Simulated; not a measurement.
# O6SrNa2H6, r2SCAN: a self-consistent calculation at fixed positions

Program: an electronic-structure code (development build), plane waves with its own PAW datasets. The cell is a known structure type with other elements put in, at an estimated volume. It was generated, and needn't be a real material.

## Input

Lengths are in Å, energies in eV and positions fractional. Keys for the starting density, mixing and convergence are left out.

```yaml
crystal:
  lattice:
    - [3.017662, 5.226739, 0.0]
    - [-3.017662, 5.226739, 0.0]
    - [0.0, 0.0, 4.921619]
  atoms:
    - { symbol: O, position: [0.296, 0.727, 0.256] }
    - { symbol: O, position: [0.977, 0.296, 0.256] }
    - { symbol: O, position: [0.727, 0.977, 0.256] }
    - { symbol: O, position: [0.704, 0.273, 0.744] }
    - { symbol: O, position: [0.023, 0.704, 0.744] }
    - { symbol: O, position: [0.273, 0.023, 0.744] }
    - { symbol: Sr, position: [0.0, 0.0, 0.0] }
    - { symbol: Na, position: [0.3333, 0.3334, 0.0] }
    - { symbol: Na, position: [0.6667, 0.6666, 0.0] }
    - { symbol: H, position: [0.346, 0.803, 0.404] }
    - { symbol: H, position: [0.851, 0.346, 0.404] }
    - { symbol: H, position: [0.803, 0.851, 0.404] }
    - { symbol: H, position: [0.654, 0.197, 0.596] }
    - { symbol: H, position: [0.149, 0.654, 0.596] }
    - { symbol: H, position: [0.197, 0.149, 0.596] }
kpoints:
  mp_grid: { grid: [4, 4, 4], shift: [0.0, 0.0, 0.0] }
magnetization:
  spin_polarized: false
scf:
  occupations: { method: fermi_dirac }
  lower_state_search: "off"
hamiltonian:
  pseudopotentials: { kind: paw }
  xc: r2scan
basis:
  ecutwfc: 500
```

## Result

- Free energy: -10039.1399 eV per cell, -669.2760 eV per atom (its zero depends on the PAW datasets)
- Energy extrapolated to zero smearing: -10038.9854 eV per cell
- Valence electrons: 70
- k-points at the start of the run: 36
- Spin: not polarised

Electrons near each atom are the smooth valence density's integral over a sphere (radii in Å: O 0.95, Sr 1.40, Na 1.40, H 0.66). The spheres may overlap, only waves up to 11 Å⁻¹ are summed, and the values aren't ionic charges.

| Atom | Electrons |
|---|---|
| O 1 | 5.80 |
| O 2 | 5.80 |
| O 3 | 5.80 |
| O 4 | 5.80 |
| O 5 | 5.80 |
| O 6 | 5.80 |
| Sr 7 | 8.85 |
| Na 8 | 8.29 |
| Na 9 | 8.29 |
| H 10 | 1.01 |
| H 11 | 1.01 |
| H 12 | 1.01 |
| H 13 | 1.01 |
| H 14 | 1.01 |
| H 15 | 1.01 |

Long-wave Fourier components of the smooth valence density, as its integral over the cell times exp(-iG·r), in electrons:

| h k l | d, Å | Re | Im |
|---|---|---|---|
| 0 1 0 | 5.227 | 6.37 | 0.00 |
| 1 0 0 | 5.227 | 6.37 | 0.00 |
| 1 1 0 | 5.227 | 6.37 | 0.00 |
| 0 0 1 | 4.922 | 17.9 | 0.00 |
| 0 1 1 | 3.583 | 0.39 | 0.00 |
| 0 1 -1 | 3.583 | -4.42 | 0.00 |
| 1 0 1 | 3.583 | 0.39 | 0.00 |
| 1 0 -1 | 3.583 | -4.41 | 0.00 |
| 1 1 1 | 3.583 | -4.41 | 0.00 |
| 1 1 -1 | 3.583 | 0.39 | 0.00 |
| 1 -1 0 | 3.018 | 4.98 | 0.00 |
| 1 2 0 | 3.018 | 4.98 | 0.00 |
| 2 1 0 | 3.018 | 4.98 | 0.00 |
| 0 2 0 | 2.613 | -10.4 | 0.00 |

This state isn't known to be the ground state.
